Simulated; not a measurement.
# Sb7Pd7, RPBE +U: a self-consistent calculation at fixed positions

Program: an electronic-structure code (development build), plane waves with its own PAW datasets. The cell is a slab in vacuum. It was generated, and needn't be a real material.

## Input

Lengths are in Å, energies in eV and positions fractional. Keys for the starting density, mixing and convergence are left out.

```yaml
crystal:
  lattice:
    - [4.115416, 0.0, 0.0]
    - [-1.806669, -3.40165, 0.0]
    - [0.0, 0.0, 37.53529948]
  atoms:
    - { symbol: Sb, position: [0.958144, 0.083088, 0.2264535], spin: 0.0 }
    - { symbol: Sb, position: [0.656351, 0.470978, 0.30897817], spin: 0.0 }
    - { symbol: Sb, position: [0.320587, 0.828105, 0.39081922], spin: 0.0 }
    - { symbol: Sb, position: [0.062329, 0.126317, 0.47815636], spin: 0.0 }
    - { symbol: Sb, position: [0.793675, 0.507518, 0.56386254], spin: 0.0 }
    - { symbol: Sb, position: [0.471223, 0.898988, 0.64551281], spin: 0.0 }
    - { symbol: Sb, position: [0.249105, 0.288886, 0.73217662], spin: 0.0 }
    - { symbol: Pd, position: [0.307526, 0.769185, 0.26054108], spin: 1.0 }
    - { symbol: Pd, position: [0.015584, 0.086617, 0.3446219], spin: 1.0 }
    - { symbol: Pd, position: [0.74452, 0.503934, 0.42945929], spin: 1.0 }
    - { symbol: Pd, position: [0.408652, 0.807349, 0.5137047], spin: 1.0 }
    - { symbol: Pd, position: [0.171535, 0.189229, 0.59801839], spin: 1.0 }
    - { symbol: Pd, position: [0.878828, 0.547876, 0.68431467], spin: 1.0 }
    - { symbol: Pd, position: [0.585256, 0.888234, 0.7735465], spin: 1.0 }
kpoints:
  mp_grid: { grid: [5, 5, 1], shift: [0.0, 0.0, 0.0] }
magnetization:
  spin_polarized: true
scf:
  occupations: { method: cold, width: 0.0309 }
hamiltonian:
  pseudopotentials: { kind: paw }
  xc: rpbe
  hubbard:
    projectors: all-electron-ortho-atomic
    sites: [{ species: Pd, l: d, u_eff: 2.03 }]
efield:
  axis: 3
  dipole_correction: true
basis:
  ecutwfc: 420
```

## Result

- Free energy: -94313.5478 eV per cell, -6736.6820 eV per atom (its zero depends on the PAW datasets)
- Energy extrapolated to zero smearing: -94313.5479 eV per cell
- Valence electrons: 231
- k-points at the start of the run: 13
- Spin: collinear, with every site's spin moment under 0.01 μB

Electrons near each atom are the smooth valence density's integral over a sphere (radii in Å: Sb 1.40, Pd 1.40). The spheres may overlap, only waves up to 11 Å⁻¹ are summed, and the values aren't ionic charges.

| Atom | Electrons |
|---|---|
| Sb 1 | 13.00 |
| Sb 2 | 13.06 |
| Sb 3 | 13.05 |
| Sb 4 | 13.03 |
| Sb 5 | 13.04 |
| Sb 6 | 13.02 |
| Sb 7 | 12.96 |
| Pd 8 | 17.38 |
| Pd 9 | 17.45 |
| Pd 10 | 17.33 |
| Pd 11 | 17.33 |
| Pd 12 | 17.42 |
| Pd 13 | 17.32 |
| Pd 14 | 17.14 |

Long-wave Fourier components of the smooth valence density, as its integral over the cell times exp(-iG·r), in electrons:

| h k l | d, Å | Re | Im |
|---|---|---|---|
| 0 0 1 | 37.535 | -119 | -2.06 |
| 0 0 2 | 18.768 | -34.4 | 0.90 |
| 0 0 3 | 12.512 | 26.4 | 2.58 |
| 0 0 4 | 9.384 | 28.2 | -2.99 |
| 0 0 5 | 7.507 | -1.12 | -0.82 |
| 0 0 6 | 6.256 | -21.2 | 1.71 |
| 0 0 7 | 5.362 | -11.2 | 1.44 |
| 0 0 8 | 4.692 | 13.5 | 1.09 |
| 0 0 9 | 4.171 | 16.6 | -7.62 |
| 0 0 10 | 3.753 | -1.40 | 2.73 |
| 1 0 0 | 3.635 | 3.47 | -7.61 |
| 1 0 1 | 3.618 | -8.77 | -10.5 |
| 1 0 -1 | 3.618 | -1.51 | 20.7 |
| 1 0 2 | 3.568 | -4.55 | -3.42 |

This state isn't known to be the ground state.
